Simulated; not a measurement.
# TbSi2Au2, a composed functional: a self-consistent calculation at fixed positions

Program: an electronic-structure code (development build), plane waves with its own PAW datasets. The cell is a known structure type with other elements put in, then strained and with its atoms displaced. It was generated, and needn't be a real material.

## Input

Lengths are in Å, energies in eV and positions fractional. Keys for the starting density, mixing and convergence are left out.

```yaml
crystal:
  lattice:
    - [0.00748, 4.330953, -0.010101]
    - [4.33058, 0.00748, -0.008792]
    - [2.17944, 2.181177, -5.139111]
  atoms:
    - { symbol: Tb, position: [0.989163, 0.985107, 0.00475] }
    - { symbol: Si, position: [0.400417, 0.396615, 0.21581] }
    - { symbol: Si, position: [0.613855, 0.577309, 0.788742] }
    - { symbol: Au, position: [0.743784, 0.254645, 0.473207] }
    - { symbol: Au, position: [0.238916, 0.749867, 0.492501] }
kpoints:
  mp_grid: { grid: [5, 5, 4], shift: [0.0, 0.0, 0.0] }
magnetization:
  spin_polarized: false
scf:
  occupations: { method: fermi_dirac }
  lower_state_search: standard
hamiltonian:
  pseudopotentials: { kind: paw }
  xc: { exchange: r2scan, correlation: pbe }
basis:
  ecutwfc: 500
```

## Result

- Free energy: -37554.3684 eV per cell, -7510.8737 eV per atom (its zero depends on the PAW datasets)
- Energy extrapolated to zero smearing: -37554.2980 eV per cell
- Valence electrons: 65
- k-points at the start of the run: 51
- Spin: not polarised

Electrons near each atom are the smooth valence density's integral over a sphere (radii in Å: Tb 1.40, Si 1.40, Au 1.40). The spheres may overlap, only waves up to 11 Å⁻¹ are summed, and the values aren't ionic charges.

| Atom | Electrons |
|---|---|
| Tb 1 | 16.69 |
| Si 2 | 3.70 |
| Si 3 | 3.53 |
| Au 4 | 17.99 |
| Au 5 | 17.98 |

Long-wave Fourier components of the smooth valence density, as its integral over the cell times exp(-iG·r), in electrons:

| h k l | d, Å | Re | Im |
|---|---|---|---|
| 0 0 1 | 5.130 | -14.9 | -3.92 |
| 1 0 1 | 3.997 | 12.0 | 0.92 |
| 0 1 1 | 3.995 | 9.70 | 0.56 |
| 0 1 0 | 3.984 | 10.0 | 1.04 |
| 1 0 0 | 3.983 | 11.2 | 1.13 |
| 1 1 1 | 3.068 | -9.80 | -1.96 |
| 1 -1 0 | 3.057 | -9.92 | -2.25 |
| 1 0 2 | 2.690 | 8.93 | -0.55 |
| 0 1 2 | 2.689 | 13.4 | 0.84 |
| 0 1 -1 | 2.679 | 12.4 | 1.14 |
| 1 0 -1 | 2.678 | 9.38 | 1.12 |
| 1 1 2 | 2.640 | 30.5 | 6.29 |
| 1 -1 1 | 2.627 | 31.0 | 2.98 |
| 1 1 0 | 2.626 | 31.2 | 2.51 |

This state isn't known to be the ground state.
